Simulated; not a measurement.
# Bi4Fe4, BLYP with spin-orbit coupling: a self-consistent calculation at fixed positions

Program: an electronic-structure code (development build), plane waves with its own PAW datasets. The cell is a known structure type with other elements put in, at an estimated volume. It was generated, and needn't be a real material.

## Input

Lengths are in Å, energies in eV and positions fractional. Keys for the starting density, mixing and convergence are left out.

```yaml
crystal:
  lattice:
    - [5.102688, 0.0, 0.0]
    - [0.0, 4.160426, 0.0]
    - [0.0, 0.0, 7.73572]
  atoms:
    - { symbol: Bi, position: [0.25, 0.5, 0.18132] }
    - { symbol: Bi, position: [0.75, 0.5, 0.81868] }
    - { symbol: Fe, position: [0.25, 0.0, 0.41838] }
    - { symbol: Fe, position: [0.75, 0.0, 0.58162] }
    - { symbol: Bi, position: [0.25, 0.0, 0.75927] }
    - { symbol: Bi, position: [0.75, 0.0, 0.24073] }
    - { symbol: Fe, position: [0.0, 0.5, 0.5] }
    - { symbol: Fe, position: [0.5, 0.5, 0.5] }
kpoints:
  mp_grid: { grid: [4, 4, 3], shift: [0.5, 0.5, 0.0] }
magnetization:
  noncollinear: true
  spin_orbit: true
scf:
  occupations: { method: fermi_dirac, width: 0.0492 }
hamiltonian:
  pseudopotentials: { kind: paw_fr }
  xc: blyp
basis:
  ecutwfc: 420
```

## Result

- Free energy: -67820.0333 eV per cell, -8477.5042 eV per atom (its zero depends on the PAW datasets)
- Energy extrapolated to zero smearing: -67819.9498 eV per cell
- Valence electrons: 124
- k-points at the start of the run: 8
- Spin: spinor wavefunctions, with every site's spin moment under 0.01 μB

Electrons near each atom are the smooth valence density's integral over a sphere (radii in Å: Bi 1.40, Fe 1.40). The spheres may overlap, only waves up to 11 Å⁻¹ are summed, and the values aren't ionic charges.

| Atom | Electrons |
|---|---|
| Bi 1 | 12.99 |
| Bi 2 | 12.99 |
| Fe 3 | 15.86 |
| Fe 4 | 15.86 |
| Bi 5 | 12.93 |
| Bi 6 | 12.93 |
| Fe 7 | 15.80 |
| Fe 8 | 15.80 |

Long-wave Fourier components of the smooth valence density, as its integral over the cell times exp(-iG·r), in electrons:

| h k l | d, Å | Re | Im |
|---|---|---|---|
| 0 0 1 | 7.736 | -43.9 | 0.00 |
| 1 0 1 | 4.260 | -11.3 | 0.00 |
| 1 0 -1 | 4.260 | 11.3 | 0.00 |
| 0 0 2 | 3.868 | 6.78 | 0.00 |
| 0 1 1 | 3.664 | -3.67 | 0.00 |
| 0 1 -1 | 3.664 | -3.67 | 0.00 |
| 1 0 2 | 3.082 | 9.44 | 0.00 |
| 1 0 -2 | 3.082 | -9.44 | 0.00 |
| 1 1 1 | 2.976 | 18.7 | 0.00 |
| 1 1 -1 | 2.976 | -18.7 | 0.00 |
| 1 -1 1 | 2.976 | 18.7 | 0.00 |
| 1 -1 -1 | 2.976 | -18.7 | 0.00 |
| 0 1 2 | 2.833 | -15.8 | 0.00 |
| 0 1 -2 | 2.833 | -15.8 | 0.00 |

A later search on this cell and these settings reached a state 247 meV per atom lower, so the state above isn't the ground state.
